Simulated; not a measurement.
# Cl8Fe4, PBE: a self-consistent calculation at fixed positions

Program: an electronic-structure code (development build), plane waves with its own PAW datasets. The cell is disordered. It was generated, and needn't be a real material.

## Input

Lengths are in Å, energies in eV and positions fractional. Keys for the starting density, mixing and convergence are left out.

```yaml
crystal:
  lattice:
    - [5.708182, -1.04175, -1.159786]
    - [0.519605, 6.133564, 0.131774]
    - [-0.36343, 0.152283, 7.336356]
  atoms:
    - { symbol: Cl, position: [0.857199, 0.372223, 0.867725] }
    - { symbol: Cl, position: [0.420654, 0.378228, 0.205276] }
    - { symbol: Cl, position: [0.602225, 0.750724, 0.56729] }
    - { symbol: Cl, position: [0.276706, 0.407006, 0.506032] }
    - { symbol: Fe, position: [0.40451, 0.131252, 0.820165] }
    - { symbol: Fe, position: [0.485931, 0.626152, 0.897201] }
    - { symbol: Fe, position: [0.02165, 0.819761, 0.952958] }
    - { symbol: Fe, position: [0.519768, 0.939723, 0.213563] }
    - { symbol: Cl, position: [0.16116, 0.788241, 0.575537] }
    - { symbol: Cl, position: [0.830879, 0.471533, 0.442287] }
    - { symbol: Cl, position: [0.057959, 0.088575, 0.272872] }
    - { symbol: Cl, position: [0.90804, 0.097061, 0.618368] }
kpoints:
  mp_grid: { grid: [3, 3, 3], shift: [0.5, 0.5, 0.0] }
magnetization:
  spin_polarized: false
scf:
  occupations: { method: fermi_dirac }
  lower_state_search: "off"
hamiltonian:
  pseudopotentials: { kind: paw }
  xc: pbe
basis:
  ecutwfc: 420
```

## Result

- Free energy: -26541.6099 eV per cell, -2211.8008 eV per atom (its zero depends on the PAW datasets)
- Energy extrapolated to zero smearing: -26540.9446 eV per cell
- Valence electrons: 120
- k-points at the start of the run: 14
- Spin: not polarised

Electrons near each atom are the smooth valence density's integral over a sphere (radii in Å: Cl 1.28, Fe 1.40). The spheres may overlap, only waves up to 11 Å⁻¹ are summed, and the values aren't ionic charges.

| Atom | Electrons |
|---|---|
| Cl 1 | 6.07 |
| Cl 2 | 6.06 |
| Cl 3 | 6.11 |
| Cl 4 | 6.10 |
| Fe 5 | 14.80 |
| Fe 6 | 14.85 |
| Fe 7 | 14.76 |
| Fe 8 | 14.77 |
| Cl 9 | 6.08 |
| Cl 10 | 6.08 |
| Cl 11 | 6.07 |
| Cl 12 | 6.08 |

Long-wave Fourier components of the smooth valence density, as the integral over the cell of the density times exp(-iG·r), in electrons:

| h k l | d, Å | Re | Im |
|---|---|---|---|
| 0 0 1 | 7.118 | 13.2 | 12.3 |
| 0 1 0 | 6.127 | 11.4 | 10.6 |
| 1 0 0 | 5.710 | -16.9 | -8.71 |
| 1 0 -1 | 5.105 | -12.4 | -5.86 |
| 0 1 1 | 4.676 | 3.90 | 3.56 |
| 0 1 -1 | 4.612 | 7.10 | 16.2 |
| 1 -1 0 | 4.382 | 5.10 | -5.21 |
| 1 -1 -1 | 4.113 | -8.08 | -17.3 |
| 1 0 1 | 4.002 | -5.04 | -1.49 |
| 1 1 0 | 3.998 | -0.43 | -4.73 |
| 1 1 -1 | 3.756 | 5.84 | -4.59 |
| 0 0 2 | 3.559 | -0.17 | 17.4 |
| 1 -1 1 | 3.440 | 13.4 | -5.74 |
| 1 0 -2 | 3.419 | 20.1 | 5.58 |

This state isn't known to be the ground state. Spin polarisation was switched off, and a magnetic state may lie much lower.
